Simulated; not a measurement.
# ReAg2Cl5N, a composed functional: a self-consistent calculation at fixed positions

Program: an electronic-structure code (development build), plane waves with its own PAW datasets. The cell is a crystal's, with a point defect. It was generated, and needn't be a real material.

## Input

Lengths are in Å, energies in eV and positions fractional. Keys for the starting density, mixing and convergence are left out.

```yaml
crystal:
  lattice:
    - [6.442967, 0.044443, 0.00015]
    - [-3.182995, 5.506705, 0.035734]
    - [-3.208526, 1.855836, 5.45968]
  atoms:
    - { symbol: Re, position: [0.482515, 0.428783, 0.535562] }
    - { symbol: Ag, position: [0.7491, 0.24481, 0.299624] }
    - { symbol: Ag, position: [0.228847, 0.768325, 0.693574] }
    - { symbol: Cl, position: [0.362199, 0.252683, 0.25542] }
    - { symbol: Cl, position: [0.699598, 0.796595, 0.238176] }
    - { symbol: Cl, position: [0.139427, 0.614576, 0.252316] }
    - { symbol: "N", position: [0.656652, 0.753751, 0.753066] }
    - { symbol: Cl, position: [0.252145, 0.152959, 0.741785] }
    - { symbol: Cl, position: [0.84252, 0.434591, 0.713186] }
kpoints:
  mp_grid: { grid: [4, 4, 4], shift: [0.0, 0.0, 0.0] }
magnetization:
  spin_polarized: false
scf:
  occupations: { method: fermi_dirac, width: 0.0181 }
  lower_state_search: "off"
hamiltonian:
  pseudopotentials: { kind: paw }
  xc: { exchange: pbe, correlation: pbe }
basis:
  ecutwfc: 420
```

## Result

- Free energy: -31825.7257 eV per cell, -3536.1917 eV per atom (its zero depends on the PAW datasets)
- Energy extrapolated to zero smearing: -31825.7213 eV per cell
- Valence electrons: 93
- k-points at the start of the run: 36
- Spin: not polarised

Electrons near each atom are the smooth valence density's integral over a sphere (radii in Å: Re 1.40, Ag 1.40, Cl 1.28, N 1.02). The spheres may overlap, only waves up to 11 Å⁻¹ are summed, and the values aren't ionic charges.

| Atom | Electrons |
|---|---|
| Re 1 | 14.24 |
| Ag 2 | 17.93 |
| Ag 3 | 17.91 |
| Cl 4 | 6.36 |
| Cl 5 | 6.21 |
| Cl 6 | 6.22 |
| N 7 | 4.23 |
| Cl 8 | 6.51 |
| Cl 9 | 6.62 |

Long-wave Fourier components of the smooth valence density, as its integral over the cell times exp(-iG·r), in electrons:

| h k l | d, Å | Re | Im |
|---|---|---|---|
| 0 0 1 | 5.447 | -23.9 | 0.98 |
| 1 0 0 | 5.308 | -11.1 | -1.47 |
| 1 -1 -1 | 5.251 | -8.45 | 2.90 |
| 0 1 0 | 5.216 | -12.8 | -3.93 |
| 0 1 1 | 4.606 | -13.1 | 5.34 |
| 1 0 -1 | 4.606 | -14.7 | 0.23 |
| 1 -1 0 | 4.568 | -13.8 | -9.94 |
| 1 0 1 | 3.311 | 28.5 | 2.42 |
| 1 -1 -2 | 3.297 | 27.2 | 3.47 |
| 0 1 -1 | 3.266 | 28.6 | 4.27 |
| 2 -1 -1 | 3.221 | 24.3 | 2.06 |
| 1 1 0 | 3.218 | 20.6 | 3.95 |
| 1 -2 -1 | 3.180 | 28.7 | -2.33 |
| 0 1 2 | 2.830 | 7.75 | -0.38 |

This state isn't known to be the ground state.
